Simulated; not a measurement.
# Pt3Sc, PBE: a self-consistent calculation at fixed positions

Program: an electronic-structure code (development build), plane waves with its own PAW datasets. The cell is a known structure type with other elements put in, then strained and with its atoms displaced. It was generated, and needn't be a real material.

## Input

Lengths are in Å, energies in eV and positions fractional. Keys for the starting density, mixing and convergence are left out.

```yaml
crystal:
  lattice:
    - [3.878428, -0.043639, 0.030503]
    - [-0.043639, 3.867224, -0.018029]
    - [0.030503, -0.018029, 3.869549]
  atoms:
    - { symbol: Pt, position: [0.023941, 0.505999, 0.48918] }
    - { symbol: Pt, position: [0.551738, 0.997719, 0.490137] }
    - { symbol: Pt, position: [0.506417, 0.460084, 0.993529] }
    - { symbol: Sc, position: [0.022815, 0.906618, 0.97951] }
kpoints:
  mp_grid: { grid: [5, 5, 5], shift: [0.0, 0.0, 0.5] }
magnetization:
  spin_polarized: false
scf:
  occupations: { method: fermi_dirac }
  lower_state_search: "off"
hamiltonian:
  pseudopotentials: { kind: paw }
  xc: pbe
basis:
  ecutwfc: 420
```

## Result

- Free energy: -39707.8058 eV per cell, -9926.9514 eV per atom (its zero depends on the PAW datasets)
- Energy extrapolated to zero smearing: -39707.7692 eV per cell
- Valence electrons: 65
- k-points at the start of the run: 63
- Spin: not polarised

Electrons near each atom are the smooth valence density's integral over a sphere (radii in Å: Pt 1.40, Sc 1.40). The spheres may overlap, only waves up to 11 Å⁻¹ are summed, and the values aren't ionic charges.

| Atom | Electrons |
|---|---|
| Pt 1 | 17.35 |
| Pt 2 | 17.30 |
| Pt 3 | 17.31 |
| Sc 4 | 10.26 |

Long-wave Fourier components of the smooth valence density, as its integral over the cell times exp(-iG·r), in electrons:

| h k l | d, Å | Re | Im |
|---|---|---|---|
| 1 0 0 | 3.877 | -4.98 | 1.66 |
| 0 0 1 | 3.869 | -5.47 | -0.18 |
| 0 1 0 | 3.866 | -6.31 | 1.74 |
| 1 -1 0 | 2.769 | -5.42 | -2.38 |
| 1 0 1 | 2.760 | -4.42 | -1.87 |
| 0 1 -1 | 2.747 | -4.52 | -0.03 |
| 0 1 1 | 2.723 | -5.04 | 0.55 |
| 1 0 -1 | 2.718 | -4.71 | -2.36 |
| 1 1 0 | 2.708 | -4.14 | 9.41 |
| 1 -1 1 | 2.271 | 26.7 | -7.11 |
| 1 -1 -1 | 2.233 | 24.7 | -10.3 |
| 1 1 1 | 2.223 | 26.0 | 1.62 |
| 1 1 -1 | 2.214 | 26.0 | -1.94 |
| 2 0 0 | 1.939 | 20.3 | -7.00 |

This state isn't known to be the ground state.
